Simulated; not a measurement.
# RhHgCl6Cs2, r2SCAN with spin-orbit coupling: a self-consistent calculation at fixed positions

Program: an electronic-structure code (development build), plane waves with its own PAW datasets. The cell is a known structure type with other elements put in, at an estimated volume. It was generated, and needn't be a real material.

## Input

Lengths are in Å, energies in eV and positions fractional. Keys for the starting density, mixing and convergence are left out.

```yaml
crystal:
  lattice:
    - [0.0, 7.371766, 0.0]
    - [7.371766, 0.0, 0.0]
    - [3.685883, 3.685883, -5.392935]
  atoms:
    - { symbol: Rh, position: [0.0, 0.0, 0.0] }
    - { symbol: Hg, position: [0.5, 0.5, 0.0] }
    - { symbol: Cl, position: [0.288, 0.288, 0.424] }
    - { symbol: Cl, position: [0.712, 0.712, 0.576] }
    - { symbol: Cs, position: [0.75, 0.25, 0.5] }
    - { symbol: Cs, position: [0.25, 0.75, 0.5] }
    - { symbol: Cl, position: [0.218, 0.218, 0.0] }
    - { symbol: Cl, position: [0.218, 0.782, 0.0] }
    - { symbol: Cl, position: [0.782, 0.782, 0.0] }
    - { symbol: Cl, position: [0.782, 0.218, 0.0] }
kpoints:
  mp_grid: { grid: [3, 3, 4], shift: [0.0, 0.0, 0.5] }
magnetization:
  noncollinear: true
  spin_orbit: true
scf:
  occupations: { method: fermi_dirac, width: 0.0356 }
hamiltonian:
  pseudopotentials: { kind: paw_fr }
  xc: r2scan
basis:
  ecutwfc: 500
```

## Result

- Free energy: -38069.6203 eV per cell, -3806.9620 eV per atom (its zero depends on the PAW datasets)
- Energy extrapolated to zero smearing: -38069.5954 eV per cell
- Valence electrons: 97
- k-points at the start of the run: 12
- Spin: spinor wavefunctions, with every site's spin moment under 0.01 μB

Electrons near each atom are the smooth valence density's integral over a sphere (radii in Å: Rh 1.40, Hg 1.40, Cl 1.28, Cs 1.40). The spheres may overlap, only waves up to 11 Å⁻¹ are summed, and the values aren't ionic charges.

| Atom | Electrons |
|---|---|
| Rh 1 | 16.34 |
| Hg 2 | 18.64 |
| Cl 3 | 6.27 |
| Cl 4 | 6.27 |
| Cs 5 | 6.67 |
| Cs 6 | 6.67 |
| Cl 7 | 6.30 |
| Cl 8 | 6.30 |
| Cl 9 | 6.30 |
| Cl 10 | 6.30 |

Long-wave Fourier components of the smooth valence density, as its integral over the cell times exp(-iG·r), in electrons:

| h k l | d, Å | Re | Im |
|---|---|---|---|
| 0 1 0 | 6.086 | -0.57 | 0.00 |
| 0 1 1 | 6.086 | -0.57 | 0.00 |
| 1 0 0 | 6.086 | -0.57 | 0.00 |
| 1 0 1 | 6.086 | -0.57 | 0.00 |
| 0 0 1 | 5.393 | 31.9 | 0.00 |
| 1 1 1 | 5.213 | 31.1 | 0.00 |
| 1 -1 0 | 5.213 | 31.1 | 0.00 |
| 1 1 0 | 3.748 | 28.0 | 0.00 |
| 1 1 2 | 3.748 | 28.0 | 0.00 |
| 1 -1 1 | 3.748 | 28.0 | 0.00 |
| 1 -1 -1 | 3.748 | 28.0 | 0.00 |
| 0 2 1 | 3.686 | 27.3 | 0.00 |
| 2 0 1 | 3.686 | 27.3 | 0.00 |
| 0 1 2 | 3.232 | 6.32 | 0.00 |

A later search on this cell and these settings reached a state 33 meV per atom lower, so the state above isn't the ground state.
